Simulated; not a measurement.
# S2F2Y2, PBE: a self-consistent calculation at fixed positions

Program: an electronic-structure code (development build), plane waves with its own PAW datasets. The cell is a known structure type with other elements put in, then strained and with its atoms displaced. It was generated, and needn't be a real material.

## Input

Lengths are in Å, energies in eV and positions fractional. Keys for the starting density, mixing and convergence are left out.

```yaml
crystal:
  lattice:
    - [3.905959, 0.003057, -0.001582]
    - [0.003057, 3.907965, -0.001193]
    - [-0.00284, -0.002141, 6.994095]
  atoms:
    - { symbol: S, position: [0.265335, 0.267005, 0.646374] }
    - { symbol: S, position: [0.773384, 0.746225, 0.350401] }
    - { symbol: F, position: [0.761138, 0.244619, 0.993941] }
    - { symbol: F, position: [0.242668, 0.74581, 0.003571] }
    - { symbol: "Y", position: [0.245083, 0.242794, 0.233447] }
    - { symbol: "Y", position: [0.762289, 0.747795, 0.771395] }
kpoints:
  mp_grid: { grid: [5, 5, 3], shift: [0.0, 0.0, 0.0] }
magnetization:
  spin_polarized: false
scf:
  occupations: { method: fermi_dirac }
  lower_state_search: "off"
hamiltonian:
  pseudopotentials: { kind: paw }
  xc: pbe
basis:
  ecutwfc: 420
```

## Result

- Free energy: -11130.4362 eV per cell, -1855.0727 eV per atom (its zero depends on the PAW datasets)
- Energy extrapolated to zero smearing: -11130.4361 eV per cell
- Valence electrons: 48
- k-points at the start of the run: 38
- Spin: not polarised

Electrons near each atom are the smooth valence density's integral over a sphere (radii in Å: S 1.32, F 0.96, Y 1.40). The spheres may overlap, only waves up to 11 Å⁻¹ are summed, and the values aren't ionic charges.

| Atom | Electrons |
|---|---|
| S 1 | 5.39 |
| S 2 | 5.39 |
| F 3 | 6.70 |
| F 4 | 6.70 |
| Y 5 | 8.67 |
| Y 6 | 8.66 |

Long-wave Fourier components of the smooth valence density, as its integral over the cell times exp(-iG·r), in electrons:

| h k l | d, Å | Re | Im |
|---|---|---|---|
| 0 0 1 | 6.994 | 9.27 | 0.01 |
| 0 1 0 | 3.908 | -0.25 | 0.03 |
| 1 0 0 | 3.906 | 1.64 | -0.05 |
| 0 0 2 | 3.497 | -2.04 | 0.51 |
| 0 1 -1 | 3.412 | 6.46 | 0.79 |
| 1 0 -1 | 3.411 | 7.52 | 0.61 |
| 0 1 1 | 3.411 | -5.81 | -0.34 |
| 1 0 1 | 3.409 | -6.19 | -0.14 |
| 1 1 0 | 2.765 | -3.47 | 0.89 |
| 1 -1 0 | 2.760 | 3.49 | -0.42 |
| 0 1 -2 | 2.607 | 5.23 | -0.15 |
| 1 0 -2 | 2.606 | 6.53 | -0.58 |
| 0 1 2 | 2.605 | -5.26 | 0.12 |
| 1 0 2 | 2.604 | -6.36 | 0.54 |

This state isn't known to be the ground state.
